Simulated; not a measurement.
# Sc4Ge4Mg2, r2SCAN with spin-orbit coupling: a self-consistent calculation at fixed positions

Program: an electronic-structure code (development build), plane waves with its own PAW datasets. The cell is a known structure type with other elements put in, then strained and with its atoms displaced. It was generated, and needn't be a real material.

## Input

Lengths are in Å, energies in eV and positions fractional. Keys for the starting density, mixing and convergence are left out.

```yaml
crystal:
  lattice:
    - [7.122346, -0.025209, 0.009236]
    - [-0.025209, 7.197714, -0.029589]
    - [0.005054, -0.016191, 3.937713]
  atoms:
    - { symbol: Sc, position: [0.180485, 0.676903, 0.502582] }
    - { symbol: Sc, position: [0.324343, 0.179479, 0.509142] }
    - { symbol: Sc, position: [0.80808, 0.321889, 0.504078] }
    - { symbol: Sc, position: [0.675266, 0.832989, 0.513732] }
    - { symbol: Ge, position: [0.376595, 0.86341, 0.014894] }
    - { symbol: Ge, position: [0.129699, 0.375687, 0.016521] }
    - { symbol: Ge, position: [0.624049, 0.134216, 0.006149] }
    - { symbol: Ge, position: [0.862769, 0.628951, 0.998895] }
    - { symbol: Mg, position: [0.000276, 0.984651, 0.988344] }
    - { symbol: Mg, position: [0.488263, 0.501542, 0.011342] }
kpoints:
  mp_grid: { grid: [3, 3, 5], shift: [0.0, 0.5, 0.5] }
magnetization:
  noncollinear: true
  spin_orbit: true
scf:
  occupations: { method: fermi_dirac }
hamiltonian:
  pseudopotentials: { kind: paw_fr }
  xc: r2scan
basis:
  ecutwfc: 500
```

## Result

- Free energy: -29620.4691 eV per cell, -2962.0469 eV per atom (its zero depends on the PAW datasets)
- Energy extrapolated to zero smearing: -29620.4098 eV per cell
- Valence electrons: 120
- k-points at the start of the run: 23
- Spin: spinor wavefunctions, with every site's spin moment under 0.01 μB

Electrons near each atom are the smooth valence density's integral over a sphere (radii in Å: Sc 1.40, Ge 1.40, Mg 1.40). The spheres may overlap, only waves up to 11 Å⁻¹ are summed, and the values aren't ionic charges.

| Atom | Electrons |
|---|---|
| Sc 1 | 9.45 |
| Sc 2 | 9.42 |
| Sc 3 | 9.44 |
| Sc 4 | 9.43 |
| Ge 5 | 13.15 |
| Ge 6 | 13.09 |
| Ge 7 | 13.16 |
| Ge 8 | 13.10 |
| Mg 9 | 8.94 |
| Mg 10 | 9.01 |

Long-wave Fourier components of the smooth valence density, as its integral over the cell times exp(-iG·r), in electrons:

| h k l | d, Å | Re | Im |
|---|---|---|---|
| 0 1 0 | 7.197 | -0.64 | 0.99 |
| 1 0 0 | 7.122 | -2.33 | 0.01 |
| 1 -1 0 | 5.080 | -12.8 | 0.02 |
| 1 1 0 | 5.045 | -11.6 | 2.28 |
| 0 0 1 | 3.938 | 29.4 | -1.10 |
| 0 2 0 | 3.599 | -5.15 | 1.89 |
| 2 0 0 | 3.561 | -5.22 | 0.24 |
| 0 1 -1 | 3.466 | -0.67 | 0.17 |
| 1 0 1 | 3.450 | -1.61 | 0.72 |
| 0 1 1 | 3.443 | -1.72 | 2.65 |
| 1 0 -1 | 3.442 | 1.46 | -1.34 |
| 1 -2 0 | 3.221 | -8.13 | -1.48 |
| 1 2 0 | 3.203 | 11.6 | 1.04 |
| 2 -1 0 | 3.201 | 13.9 | -1.93 |

This state isn't known to be the ground state.
